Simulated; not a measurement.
# Au2Ti, r2SCAN: a self-consistent calculation at fixed positions

Program: an electronic-structure code (development build), plane waves with its own PAW datasets. The cell is a known structure type with other elements put in, then strained and with its atoms displaced. It was generated, and needn't be a real material.

## Input

Lengths are in Å, energies in eV and positions fractional. Keys for the starting density, mixing and convergence are left out.

```yaml
crystal:
  lattice:
    - [-0.030433, 3.048643, 3.024217]
    - [2.999187, -0.003694, 2.997477]
    - [2.997523, 3.020239, -0.00203]
  atoms:
    - { symbol: Au, position: [0.484562, 0.476853, 0.490891] }
    - { symbol: Ti, position: [0.019344, 0.965058, 0.027816] }
    - { symbol: Au, position: [0.316968, 0.207382, 0.229631] }
kpoints:
  mp_grid: { grid: [5, 5, 5], shift: [0.0, 0.5, 0.0] }
magnetization:
  spin_polarized: false
scf:
  occupations: { method: fermi_dirac }
  lower_state_search: "off"
hamiltonian:
  pseudopotentials: { kind: paw }
  xc: r2scan
basis:
  ecutwfc: 500
```

## Result

- Free energy: -28830.8518 eV per cell, -9610.2839 eV per atom (its zero depends on the PAW datasets)
- Energy extrapolated to zero smearing: -28830.7826 eV per cell
- Valence electrons: 50
- k-points at the start of the run: 63
- Spin: not polarised

Electrons near each atom are the smooth valence density's integral over a sphere (radii in Å: Au 1.40, Ti 1.40). The spheres may overlap, only waves up to 11 Å⁻¹ are summed, and the values aren't ionic charges.

| Atom | Electrons |
|---|---|
| Au 1 | 18.20 |
| Ti 2 | 10.86 |
| Au 3 | 18.40 |

Long-wave Fourier components of the smooth valence density, as its integral over the cell times exp(-iG·r), in electrons:

| h k l | d, Å | Re | Im |
|---|---|---|---|
| 1 0 0 | 3.521 | -10.6 | -14.4 |
| 0 1 0 | 3.479 | -1.71 | -12.8 |
| 0 0 1 | 3.477 | -3.52 | -15.2 |
| 1 1 1 | 3.474 | -4.23 | 8.57 |
| 1 0 1 | 3.036 | 7.33 | 3.10 |
| 0 1 1 | 3.013 | 7.91 | -1.84 |
| 1 1 0 | 3.012 | 7.00 | 5.31 |
| 1 -1 0 | 2.150 | 18.9 | -7.14 |
| 2 1 1 | 2.147 | 19.5 | -1.37 |
| 1 0 -1 | 2.140 | 19.8 | -3.48 |
| 0 1 -1 | 2.130 | 20.3 | 3.78 |
| 1 1 2 | 2.128 | 20.0 | 2.22 |
| 1 2 1 | 2.120 | 19.6 | 5.92 |
| 2 0 1 | 1.839 | 1.98 | 1.27 |

This state isn't known to be the ground state.
